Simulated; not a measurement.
# IrSn, PBE: a self-consistent calculation at fixed positions

Program: an electronic-structure code (development build), plane waves with its own PAW datasets. The cell is a known structure type with other elements put in, then strained and with its atoms displaced. It was generated, and needn't be a real material.

## Input

Lengths are in Å, energies in eV and positions fractional. Keys for the starting density, mixing and convergence are left out.

```yaml
crystal:
  lattice:
    - [3.308365, 0.000375, 0.033152]
    - [0.000375, 3.252407, -0.009283]
    - [0.033152, -0.009283, 3.265853]
  atoms:
    - { symbol: Ir, position: [0.518056, 0.50767, 0.488121] }
    - { symbol: Sn, position: [0.996505, 0.976356, 0.020745] }
kpoints:
  mp_grid: { grid: [5, 6, 6], shift: [0.0, 0.5, 0.5] }
magnetization:
  spin_polarized: false
scf:
  occupations: { method: fermi_dirac }
  lower_state_search: "off"
hamiltonian:
  pseudopotentials: { kind: paw }
  xc: pbe
basis:
  ecutwfc: 420
```

## Result

- Free energy: -17959.2389 eV per cell, -8979.6194 eV per atom (its zero depends on the PAW datasets)
- Energy extrapolated to zero smearing: -17959.2063 eV per cell
- Valence electrons: 31
- k-points at the start of the run: 90
- Spin: not polarised

Electrons near each atom are the smooth valence density's integral over a sphere (radii in Å: Ir 1.40, Sn 1.40). The spheres may overlap, only waves up to 11 Å⁻¹ are summed, and the values aren't ionic charges.

| Atom | Electrons |
|---|---|
| Ir 1 | 15.99 |
| Sn 2 | 12.42 |

Long-wave Fourier components of the smooth valence density, as its integral over the cell times exp(-iG·r), in electrons:

| h k l | d, Å | Re | Im |
|---|---|---|---|
| 1 0 0 | 3.308 | -2.05 | 1.45 |
| 0 0 1 | 3.265 | -2.13 | -1.96 |
| 0 1 0 | 3.252 | -2.16 | 1.83 |
| 1 0 1 | 2.348 | 13.7 | -0.97 |
| 1 1 0 | 2.320 | 13.3 | -0.12 |
| 1 -1 0 | 2.319 | 13.5 | -1.26 |
| 0 1 -1 | 2.311 | 13.2 | 0.81 |
| 1 0 -1 | 2.301 | 13.2 | -0.41 |
| 0 1 1 | 2.298 | 13.4 | 0.30 |
| 1 -1 1 | 1.907 | -0.43 | -1.30 |
| 1 1 1 | 1.900 | -0.24 | 0.64 |
| 1 1 -1 | 1.882 | -0.30 | 2.60 |
| 1 -1 -1 | 1.875 | -0.17 | 0.71 |
| 2 0 0 | 1.654 | 7.60 | -0.68 |

This state isn't known to be the ground state.
